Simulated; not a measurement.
# Li6Dy2, PBE: a self-consistent calculation at fixed positions

Program: an electronic-structure code (development build), plane waves with its own PAW datasets. The cell is a known structure type with other elements put in, at an estimated volume. It was generated, and needn't be a real material.

## Input

Lengths are in Å, energies in eV and positions fractional. Keys for the starting density, mixing and convergence are left out.

```yaml
crystal:
  lattice:
    - [3.36222909, 3.36222909, 6.72445818]
    - [-3.36222909, 3.36222909, 0.0]
    - [3.36222909, 3.36222909, 0.0]
  atoms:
    - { symbol: Li, position: [0.0, 0.5, 0.5], spin: 0.0 }
    - { symbol: Li, position: [0.5, 0.0, 0.5], spin: 0.0 }
    - { symbol: Dy, position: [0.0, 0.0, 0.0], spin: 5.0 }
    - { symbol: Dy, position: [0.5, 0.5, 0.0], spin: -5.0 }
    - { symbol: Li, position: [0.25, 0.0, 0.25], spin: 0.0 }
    - { symbol: Li, position: [0.75, 0.5, 0.25], spin: 0.0 }
    - { symbol: Li, position: [0.25, 0.5, 0.75], spin: 0.0 }
    - { symbol: Li, position: [0.75, 0.0, 0.75], spin: 0.0 }
kpoints:
  mp_grid: { grid: [3, 4, 5], shift: [0.5, 0.5, 0.5] }
magnetization:
  spin_polarized: true
scf:
  occupations: { method: fermi_dirac }
hamiltonian:
  pseudopotentials: { kind: paw }
  xc: pbe
basis:
  ecutwfc: 420
```

## Result

- Free energy: -22436.8434 eV per cell, -2804.6054 eV per atom (its zero depends on the PAW datasets)
- Energy extrapolated to zero smearing: -22436.6070 eV per cell
- Valence electrons: 58
- k-points at the start of the run: 30 (the crystal's symmetry wasn't imposed)
- Spin: collinear
- Total spin moment of the cell: about 0.0 μB

Electrons near each atom are the smooth valence density's integral over a sphere (radii in Å: Li 1.40, Dy 1.40). The spheres may overlap, only waves up to 11 Å⁻¹ are summed, and the values aren't ionic charges. The spin moments are the program's own, from other spheres that don't overlap.

| Atom | Electrons | Spin moment, μB |
|---|---|---|
| Li 1 | 2.71 | 0.01 |
| Li 2 | 2.71 | -0.01 |
| Dy 3 | 17.80 | 4.72 |
| Dy 4 | 17.80 | -4.71 |
| Li 5 | 2.79 | 0.00 |
| Li 6 | 2.79 | 0.00 |
| Li 7 | 2.79 | 0.00 |
| Li 8 | 2.79 | 0.00 |

Long-wave Fourier components of the smooth valence density, as its integral over the cell times exp(-iG·r), in electrons:

| h k l | d, Å | Re | Im |
|---|---|---|---|
| 2 0 1 | 3.882 | 25.0 | 0.00 |
| 0 0 1 | 3.882 | 25.0 | 0.00 |
| 1 1 0 | 3.882 | 25.0 | 0.00 |
| 1 -1 0 | 3.882 | 25.0 | 0.00 |
| 1 1 1 | 3.362 | 23.2 | 0.00 |
| 1 -1 1 | 3.362 | 23.1 | 0.00 |
| 2 0 0 | 3.362 | 23.1 | 0.00 |
| 0 2 0 | 2.377 | 30.6 | 0.00 |
| 1 1 -1 | 2.377 | 30.5 | 0.00 |
| 1 -1 -1 | 2.377 | 30.5 | 0.00 |
| 2 0 2 | 2.377 | 30.6 | 0.00 |
| 3 1 1 | 2.377 | 30.5 | 0.00 |
| 3 -1 1 | 2.377 | 30.5 | 0.00 |
| 3 1 2 | 2.027 | 14.7 | 0.00 |

This state isn't known to be the ground state. An open f shell has many self-consistent states, and a run often ends in a higher one.
